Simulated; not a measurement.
# Y, r2SCAN: a self-consistent calculation at fixed positions

Program: an electronic-structure code (development build), plane waves with its own PAW datasets. The system is an isolated atom, molecule or cluster in a periodic box.

## Input

Lengths are in Å, energies in eV and positions fractional. Keys for the starting density, mixing and convergence are left out.

```yaml
crystal:
  lattice:
    - [10.977153, 0.0, 0.0]
    - [0.0, 11.341075, 0.0]
    - [0.0, 0.0, 11.082611]
  atoms:
    - { symbol: "Y", position: [0.5, 0.5, 0.5], spin: 1.0 }
kpoints:
  mp_grid: { grid: [1, 1, 1], shift: [0.0, 0.0, 0.0] }
magnetization:
  spin_polarized: true
scf:
  occupations: { method: fermi_dirac }
hamiltonian:
  pseudopotentials: { kind: paw }
  xc: r2scan
basis:
  ecutwfc: 500
```

## Result

- Free energy: -3855.6359 eV per cell, -3855.6359 eV per atom (its zero depends on the PAW datasets)
- Energy extrapolated to zero smearing: -3855.6339 eV per cell
- Valence electrons: 11
- k-points at the start of the run: 1
- Spin: collinear
- Total spin moment of the cell: about 1.0 μB

Electrons near each atom are the smooth valence density's integral over a sphere (radii in Å: Y 1.40). The spheres may overlap, only waves up to 11 Å⁻¹ are summed, and the values aren't ionic charges. The spin moments are the program's own, from other spheres that don't overlap.

| Atom | Electrons | Spin moment, μB |
|---|---|---|
| Y 1 | 8.75 | 1.00 |

Long-wave Fourier components of the smooth valence density, as its integral over the cell times exp(-iG·r), in electrons:

| h k l | d, Å | Re | Im |
|---|---|---|---|
| 0 1 0 | 11.341 | -10.2 | 0.00 |
| 0 0 1 | 11.083 | -10.2 | 0.00 |
| 1 0 0 | 10.977 | -10.1 | 0.00 |
| 0 1 1 | 7.926 | 9.47 | 0.00 |
| 0 1 -1 | 7.926 | 9.47 | 0.00 |
| 1 1 0 | 7.888 | 9.43 | 0.00 |
| 1 -1 0 | 7.888 | 9.43 | 0.00 |
| 1 0 1 | 7.799 | 9.42 | 0.00 |
| 1 0 -1 | 7.799 | 9.42 | 0.00 |
| 1 1 1 | 6.426 | -8.82 | 0.00 |
| 1 1 -1 | 6.426 | -8.82 | 0.00 |
| 1 -1 1 | 6.426 | -8.82 | 0.00 |
| 1 -1 -1 | 6.426 | -8.82 | 0.00 |
| 0 2 0 | 5.670 | 8.40 | 0.00 |

This state isn't known to be the ground state.
